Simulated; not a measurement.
# Mg2Ga2Sb2, a composed functional: a self-consistent calculation at fixed positions

Program: an electronic-structure code (development build), plane waves with its own PAW datasets. The cell is a known structure type with other elements put in, at an estimated volume. It was generated, and needn't be a real material.

## Input

Lengths are in Å, energies in eV and positions fractional. Keys for the starting density, mixing and convergence are left out.

```yaml
crystal:
  lattice:
    - [4.531208, 0.0, 0.0]
    - [0.0, 4.531208, 0.0]
    - [0.0, 0.0, 7.440024]
  atoms:
    - { symbol: Mg, position: [0.0, 0.0, 0.0] }
    - { symbol: Mg, position: [0.5, 0.5, 0.0] }
    - { symbol: Ga, position: [0.5, 0.0, 0.63839] }
    - { symbol: Ga, position: [0.0, 0.5, 0.36161] }
    - { symbol: Sb, position: [0.5, 0.0, 0.22429] }
    - { symbol: Sb, position: [0.0, 0.5, 0.77571] }
kpoints:
  mp_grid: { grid: [2, 2, 1], shift: [0, 0, 0] }
magnetization:
  spin_polarized: false
scf:
  occupations: { method: fermi_dirac }
hamiltonian:
  pseudopotentials: { kind: paw }
  xc:
    exchange: pbe
    correlation: pbe
    exx: { coeff: 0.401, omega: 0.176 }
basis:
  ecutwfc: 420
```

## Result

The hybrid ran on the mesh above. Its free energy and density were then corrected to a 4×4×3 mesh, by adding the change that a PBE run showed between the two meshes.

- Free energy: -24399.5665 eV per cell, -4066.5944 eV per atom (its zero depends on the PAW datasets)
- Valence electrons: 76
- k-points at the start of the run: 3
- Spin: not polarised

Electrons near each atom are the smooth valence density's integral over a sphere (radii in Å: Mg 1.40, Ga 1.40, Sb 1.40). The spheres may overlap, only waves up to 11 Å⁻¹ are summed, and the values aren't ionic charges.

| Atom | Electrons |
|---|---|
| Mg 1 | 8.93 |
| Mg 2 | 8.93 |
| Ga 3 | 11.57 |
| Ga 4 | 11.57 |
| Sb 5 | 13.27 |
| Sb 6 | 13.27 |

Long-wave Fourier components of the smooth valence density, as its integral over the cell times exp(-iG·r), in electrons:

| h k l | d, Å | Re | Im |
|---|---|---|---|
| 0 0 1 | 7.440 | 7.35 | 0.00 |
| 0 1 1 | 3.870 | 0.00 | -5.61 |
| 0 1 -1 | 3.870 | 0.00 | 5.61 |
| 1 0 1 | 3.870 | 0.00 | 5.61 |
| 1 0 -1 | 3.870 | 0.00 | -5.61 |
| 0 0 2 | 3.720 | -8.04 | 0.00 |
| 1 1 0 | 3.204 | -23.0 | 0.00 |
| 1 -1 0 | 3.204 | -23.0 | 0.00 |
| 1 1 1 | 2.943 | 22.7 | 0.00 |
| 1 1 -1 | 2.943 | 22.7 | 0.00 |
| 1 -1 1 | 2.943 | 22.7 | 0.00 |
| 1 -1 -1 | 2.943 | 22.7 | 0.00 |
| 0 1 2 | 2.875 | 0.00 | -22.9 |
| 0 1 -2 | 2.875 | 0.00 | 22.9 |

This state isn't known to be the ground state.
